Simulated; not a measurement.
# Na2Sb6Si6, a composed functional: a self-consistent calculation at fixed positions

Program: an electronic-structure code (development build), plane waves with its own PAW datasets. The cell is a known structure type with other elements put in, at an estimated volume. It was generated, and needn't be a real material.

## Input

Lengths are in Å, energies in eV and positions fractional. Keys for the starting density, mixing and convergence are left out.

```yaml
crystal:
  lattice:
    - [3.864533, 0.0, 0.0]
    - [0.0, 8.955882, 0.0]
    - [0.0, 0.0, 11.006825]
  atoms:
    - { symbol: Na, position: [0.0, 0.37, 0.0012] }
    - { symbol: Na, position: [0.0, 0.63, 0.5012] }
    - { symbol: Sb, position: [0.5, 0.18517, 0.41319] }
    - { symbol: Sb, position: [0.5, 0.81483, 0.91319] }
    - { symbol: Sb, position: [0.0, 0.70575, 0.22415] }
    - { symbol: Sb, position: [0.0, 0.29425, 0.72415] }
    - { symbol: Sb, position: [0.0, 0.00306, 0.14629] }
    - { symbol: Sb, position: [0.0, 0.99694, 0.64629] }
    - { symbol: Si, position: [0.0, 0.2346, 0.277] }
    - { symbol: Si, position: [0.0, 0.7654, 0.777] }
    - { symbol: Si, position: [0.5, 0.0677, 0.0064] }
    - { symbol: Si, position: [0.5, 0.9323, 0.5064] }
    - { symbol: Si, position: [0.5, 0.6288, 0.0782] }
    - { symbol: Si, position: [0.5, 0.3712, 0.5782] }
kpoints:
  mp_grid: { grid: [5, 2, 2], shift: [0.0, 0.5, 0.5] }
magnetization:
  spin_polarized: false
scf:
  occupations: { method: fermi_dirac, width: 0.05 }
  lower_state_search: "off"
hamiltonian:
  pseudopotentials: { kind: paw }
  xc: { exchange: { rpbe: 0.36, rpw86: 0.64 }, correlation: pbe }
basis:
  ecutwfc: 420
```

## Result

- Free energy: -45968.5188 eV per cell, -3283.4656 eV per atom (its zero depends on the PAW datasets)
- Energy extrapolated to zero smearing: -45968.5188 eV per cell
- Valence electrons: 132
- k-points at the start of the run: 3
- Spin: not polarised

Electrons near each atom are the smooth valence density's integral over a sphere (radii in Å: Na 1.40, Sb 1.40, Si 1.40). The spheres may overlap, only waves up to 11 Å⁻¹ are summed, and the values aren't ionic charges.

| Atom | Electrons |
|---|---|
| Na 1 | 8.22 |
| Na 2 | 8.22 |
| Sb 3 | 13.45 |
| Sb 4 | 13.45 |
| Sb 5 | 13.18 |
| Sb 6 | 13.18 |
| Sb 7 | 13.33 |
| Sb 8 | 13.33 |
| Si 9 | 3.41 |
| Si 10 | 3.41 |
| Si 11 | 3.39 |
| Si 12 | 3.39 |
| Si 13 | 3.36 |
| Si 14 | 3.36 |

Long-wave Fourier components of the smooth valence density, as its integral over the cell times exp(-iG·r), in electrons:

| h k l | d, Å | Re | Im |
|---|---|---|---|
| 0 1 0 | 8.956 | 21.7 | 0.00 |
| 0 1 1 | 6.947 | 7.95 | 15.1 |
| 0 1 -1 | 6.947 | -7.95 | 15.1 |
| 0 0 2 | 5.503 | 0.52 | -13.4 |
| 0 1 2 | 4.689 | -4.16 | -9.43 |
| 0 1 -2 | 4.689 | -4.16 | 9.43 |
| 0 2 0 | 4.478 | -14.9 | 0.00 |
| 0 2 1 | 4.148 | -23.2 | 19.5 |
| 0 2 -1 | 4.148 | 23.2 | 19.5 |
| 1 0 0 | 3.865 | 31.9 | 0.00 |
| 1 1 0 | 3.548 | -3.41 | 0.00 |
| 1 -1 0 | 3.548 | -3.41 | 0.00 |
| 0 2 2 | 3.473 | 8.51 | -27.0 |
| 0 2 -2 | 3.473 | 8.51 | 27.0 |

This state isn't known to be the ground state.
